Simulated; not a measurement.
# CaAu2Ge2, r2SCAN: a self-consistent calculation at fixed positions

Program: an electronic-structure code (development build), plane waves with its own PAW datasets. The cell matches entry 7209401 of the Crystallography Open Database, at 0.986 times its volume per atom.

## Input

Lengths are in Å, energies in eV and positions fractional. Keys for the starting density, mixing and convergence are left out.

```yaml
crystal:
  lattice:
    - [0.0, 4.409802, 0.0]
    - [4.409802, 0.0, 0.0]
    - [2.204901, 2.204901, -5.091679]
  atoms:
    - { symbol: Ca, position: [0.0, 0.0, 0.0] }
    - { symbol: Au, position: [0.75, 0.25, 0.5] }
    - { symbol: Au, position: [0.25, 0.75, 0.5] }
    - { symbol: Ge, position: [0.379, 0.379, 0.242] }
    - { symbol: Ge, position: [0.621, 0.621, 0.758] }
kpoints:
  mp_grid: { grid: [5, 5, 4], shift: [0.5, 0.5, 0.0] }
magnetization:
  spin_polarized: false
scf:
  occupations: { method: fermi_dirac }
  lower_state_search: "off"
hamiltonian:
  pseudopotentials: { kind: paw }
  xc: r2scan
basis:
  ecutwfc: 500
```

## Result

- Free energy: -36756.7931 eV per cell, -7351.3586 eV per atom (its zero depends on the PAW datasets)
- Energy extrapolated to zero smearing: -36756.7748 eV per cell
- Valence electrons: 76
- k-points at the start of the run: 33
- Spin: not polarised

Electrons near each atom are the smooth valence density's integral over a sphere (radii in Å: Ca 1.40, Au 1.40, Ge 1.40). The spheres may overlap, only waves up to 11 Å⁻¹ are summed, and the values aren't ionic charges.

| Atom | Electrons |
|---|---|
| Ca 1 | 8.35 |
| Au 2 | 18.03 |
| Au 3 | 18.03 |
| Ge 4 | 13.18 |
| Ge 5 | 13.18 |

Long-wave Fourier components of the smooth valence density, as its integral over the cell times exp(-iG·r), in electrons:

| h k l | d, Å | Re | Im |
|---|---|---|---|
| 0 0 1 | 5.092 | -22.8 | 0.00 |
| 0 1 0 | 4.047 | -9.33 | 0.00 |
| 0 1 1 | 4.047 | -9.33 | 0.00 |
| 1 0 0 | 4.047 | -9.33 | 0.00 |
| 1 0 1 | 4.047 | -9.33 | 0.00 |
| 1 1 1 | 3.118 | 1.19 | 0.00 |
| 1 -1 0 | 3.118 | 1.19 | 0.00 |
| 0 1 2 | 2.690 | 16.8 | 0.00 |
| 0 1 -1 | 2.690 | 16.8 | 0.00 |
| 1 0 2 | 2.690 | 16.8 | 0.00 |
| 1 0 -1 | 2.690 | 16.8 | 0.00 |
| 1 1 0 | 2.659 | 26.7 | 0.00 |
| 1 1 2 | 2.659 | 26.7 | 0.00 |
| 1 -1 1 | 2.659 | 26.7 | 0.00 |

This state isn't known to be the ground state.
